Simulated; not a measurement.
# SbNiTb, PBE: a self-consistent calculation at fixed positions

Program: an electronic-structure code (development build), plane waves with its own PAW datasets. The cell matches entry 1537829 of the Crystallography Open Database, at 0.986 times its volume per atom.

## Input

Lengths are in Å, energies in eV and positions fractional. Keys for the starting density, mixing and convergence are left out.

```yaml
crystal:
  lattice:
    - [0.0, 3.149043, 3.149043]
    - [3.149043, 0.0, 3.149043]
    - [3.149043, 3.149043, 0.0]
  atoms:
    - { symbol: Sb, position: [0.0, 0.0, 0.0] }
    - { symbol: Ni, position: [0.25, 0.25, 0.25] }
    - { symbol: Tb, position: [0.5, 0.5, 0.5] }
kpoints:
  mp_grid: { grid: [5, 5, 5], shift: [0.0, 0.0, 0.0] }
magnetization:
  spin_polarized: false
scf:
  occupations: { method: fermi_dirac }
  lower_state_search: "off"
hamiltonian:
  pseudopotentials: { kind: paw }
  xc: pbe
basis:
  ecutwfc: 420
```

## Result

- Free energy: -22265.1805 eV per cell, -7421.7268 eV per atom (its zero depends on the PAW datasets)
- Energy extrapolated to zero smearing: -22264.7671 eV per cell
- Valence electrons: 52
- k-points at the start of the run: 10
- Spin: not polarised

Electrons near each atom are the smooth valence density's integral over a sphere (radii in Å: Sb 1.40, Ni 1.38, Tb 1.40). The spheres may overlap, only waves up to 11 Å⁻¹ are summed, and the values aren't ionic charges.

| Atom | Electrons |
|---|---|
| Sb 1 | 13.29 |
| Ni 2 | 17.80 |
| Tb 3 | 17.04 |

Long-wave Fourier components of the smooth valence density, as its integral over the cell times exp(-iG·r), in electrons:

| h k l | d, Å | Re | Im |
|---|---|---|---|
| 0 0 1 | 3.636 | -3.01 | -14.8 |
| 0 1 0 | 3.636 | -3.01 | -14.8 |
| 1 0 0 | 3.636 | -3.01 | -14.8 |
| 1 1 1 | 3.636 | -3.01 | 14.8 |
| 0 1 1 | 3.149 | 7.35 | 0.00 |
| 1 0 1 | 3.149 | 7.35 | 0.00 |
| 1 1 0 | 3.149 | 7.35 | 0.00 |
| 0 1 -1 | 2.227 | 26.8 | 0.00 |
| 1 0 -1 | 2.227 | 26.8 | 0.00 |
| 1 1 2 | 2.227 | 26.8 | 0.00 |
| 1 2 1 | 2.227 | 26.8 | 0.00 |
| 1 -1 0 | 2.227 | 26.8 | 0.00 |
| 2 1 1 | 2.227 | 26.8 | 0.00 |
| 0 1 2 | 1.899 | -1.70 | 9.94 |

This state isn't known to be the ground state.
